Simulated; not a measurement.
# Ge2BLi4, PBE: a self-consistent calculation at fixed positions

Program: an electronic-structure code (development build), plane waves with its own PAW datasets. The cell is strained, with displaced atoms. It was generated, and needn't be a real material.

## Input

Lengths are in Å, energies in eV and positions fractional. Keys for the starting density, mixing and convergence are left out.

```yaml
crystal:
  lattice:
    - [4.442221, -0.020091, -0.04672]
    - [-2.23851, 3.962448, 0.025659]
    - [-2.290874, 1.331147, 6.034738]
  atoms:
    - { symbol: Ge, position: [0.428573, 0.638843, 0.191225] }
    - { symbol: Ge, position: [0.261086, 0.677397, 0.816622] }
    - { symbol: B, position: [0.136566, 0.89554, 0.374022] }
    - { symbol: Li, position: [0.839727, 0.128669, 0.513369] }
    - { symbol: Li, position: [0.706836, 0.331244, 0.064433] }
    - { symbol: Li, position: [0.97476, 0.00445, 0.947613] }
    - { symbol: Li, position: [0.540272, 0.447998, 0.650161] }
kpoints:
  mp_grid: { grid: [5, 5, 3], shift: [0.5, 0.5, 0.5] }
magnetization:
  spin_polarized: false
scf:
  occupations: { method: fermi_dirac }
  lower_state_search: "off"
hamiltonian:
  pseudopotentials: { kind: paw }
  xc: pbe
basis:
  ecutwfc: 420
```

## Result

- Free energy: -9563.2232 eV per cell, -1366.1747 eV per atom (its zero depends on the PAW datasets)
- Energy extrapolated to zero smearing: -9563.1804 eV per cell
- Valence electrons: 43
- k-points at the start of the run: 38
- Spin: not polarised

Electrons near each atom are the smooth valence density's integral over a sphere (radii in Å: Ge 1.40, B 1.15, Li 1.40). The spheres may overlap, only waves up to 11 Å⁻¹ are summed, and the values aren't ionic charges.

| Atom | Electrons |
|---|---|
| Ge 1 | 12.92 |
| Ge 2 | 13.05 |
| B 3 | 2.17 |
| Li 4 | 2.62 |
| Li 5 | 2.75 |
| Li 6 | 2.84 |
| Li 7 | 2.73 |

Long-wave Fourier components of the smooth valence density, as its integral over the cell times exp(-iG·r), in electrons:

| h k l | d, Å | Re | Im |
|---|---|---|---|
| 0 0 1 | 6.010 | 8.63 | 0.16 |
| 0 1 0 | 3.860 | -9.88 | 15.3 |
| 1 -1 -1 | 3.814 | -6.47 | 13.6 |
| 1 0 0 | 3.758 | -8.74 | -12.3 |
| 0 1 1 | 3.621 | -5.05 | 6.95 |
| 1 0 -1 | 3.570 | -7.59 | -11.7 |
| 1 -1 0 | 3.545 | -4.65 | 13.7 |
| 0 0 2 | 3.005 | -9.73 | -0.16 |
| 1 -1 -2 | 2.972 | 1.31 | -1.62 |
| 0 1 -1 | 2.970 | -3.49 | 5.00 |
| 1 0 1 | 2.905 | 1.67 | 1.63 |
| 0 1 2 | 2.665 | 5.63 | -7.84 |
| 1 0 -2 | 2.658 | 2.36 | 3.07 |
| 1 -1 1 | 2.619 | 0.99 | -3.23 |

This state isn't known to be the ground state.
